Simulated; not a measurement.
# Nd2Sb4Cu2, r2SCAN +U: a self-consistent calculation at fixed positions

Program: an electronic-structure code (development build), plane waves with its own PAW datasets. The cell is strained, with displaced atoms. It was generated, and needn't be a real material.

## Input

Lengths are in Å, energies in eV and positions fractional. Keys for the starting density, mixing and convergence are left out.

```yaml
crystal:
  lattice:
    - [4.418354, 0.009325, -0.002411]
    - [0.009325, 4.344019, -0.046016]
    - [-0.005657, -0.107997, 10.176518]
  atoms:
    - { symbol: Nd, position: [0.247237, 0.258128, 0.252577], spin: 3.0 }
    - { symbol: Nd, position: [0.74052, 0.756682, 0.747735], spin: 3.0 }
    - { symbol: Sb, position: [0.244955, 0.251645, 0.658094] }
    - { symbol: Sb, position: [0.757463, 0.752943, 0.340672] }
    - { symbol: Sb, position: [0.755902, 0.257005, 0.496904] }
    - { symbol: Sb, position: [0.250204, 0.746115, 0.508684] }
    - { symbol: Cu, position: [0.738711, 0.255253, 0.999128], spin: 1.0 }
    - { symbol: Cu, position: [0.258506, 0.74102, 0.002599], spin: 1.0 }
kpoints:
  mp_grid: { grid: [4, 4, 2], shift: [0.0, 0.0, 0.5] }
magnetization:
  spin_polarized: true
scf:
  occupations: { method: gaussian, width: 0.1669 }
  lower_state_search: full
hamiltonian:
  pseudopotentials: { kind: paw }
  xc: r2scan
  hubbard:
    projectors: all-electron-ortho-atomic
    sites:
      - { species: Cu, l: d, u: 3.24, j: 0.45 }
      - { species: Nd, l: f, u: 2.98, j: 0.86 }
basis:
  ecutwfc: 500
```

## Result

- Free energy: -53945.3001 eV per cell, -6743.1625 eV per atom (its zero depends on the PAW datasets)
- Energy extrapolated to zero smearing: -53945.2582 eV per cell
- Valence electrons: 126
- k-points at the start of the run: 16
- Spin: collinear
- Total spin moment of the cell: about 0.0 μB

Electrons near each atom are the smooth valence density's integral over a sphere (radii in Å: Nd 1.40, Sb 1.40, Cu 1.40). The spheres may overlap, only waves up to 11 Å⁻¹ are summed, and the values aren't ionic charges. The spin moments are the program's own, from other spheres that don't overlap.

| Atom | Electrons | Spin moment, μB |
|---|---|---|
| Nd 1 | 11.49 | -3.13 |
| Nd 2 | 11.50 | 3.14 |
| Sb 3 | 13.47 | -0.02 |
| Sb 4 | 13.42 | 0.02 |
| Sb 5 | 13.52 | 0.01 |
| Sb 6 | 13.53 | -0.01 |
| Cu 7 | 18.13 | 0.00 |
| Cu 8 | 18.13 | 0.00 |

Long-wave Fourier components of the smooth valence density, as the integral over the cell of the density times exp(-iG·r), in electrons:

| h k l | d, Å | Re | Im |
|---|---|---|---|
| 0 0 1 | 10.175 | -7.01 | 0.23 |
| 0 0 2 | 5.087 | 28.0 | -1.27 |
| 1 0 0 | 4.418 | -1.16 | -0.03 |
| 0 1 0 | 4.343 | -2.26 | 0.00 |
| 1 0 -1 | 4.054 | -4.14 | 0.89 |
| 1 0 1 | 4.051 | -1.62 | -0.77 |
| 0 1 -1 | 4.026 | -1.16 | -0.49 |
| 0 1 1 | 3.964 | -0.25 | 0.62 |
| 0 0 3 | 3.392 | 31.6 | 0.77 |
| 0 1 -2 | 3.338 | 12.8 | -0.46 |
| 1 0 -2 | 3.338 | 17.4 | -0.29 |
| 1 0 2 | 3.334 | -20.6 | 0.10 |
| 0 1 2 | 3.269 | -16.6 | 0.04 |
| 1 1 0 | 3.104 | 16.1 | 0.58 |

This state isn't known to be the ground state. An open f shell has many self-consistent states, and a run often ends in a higher one.
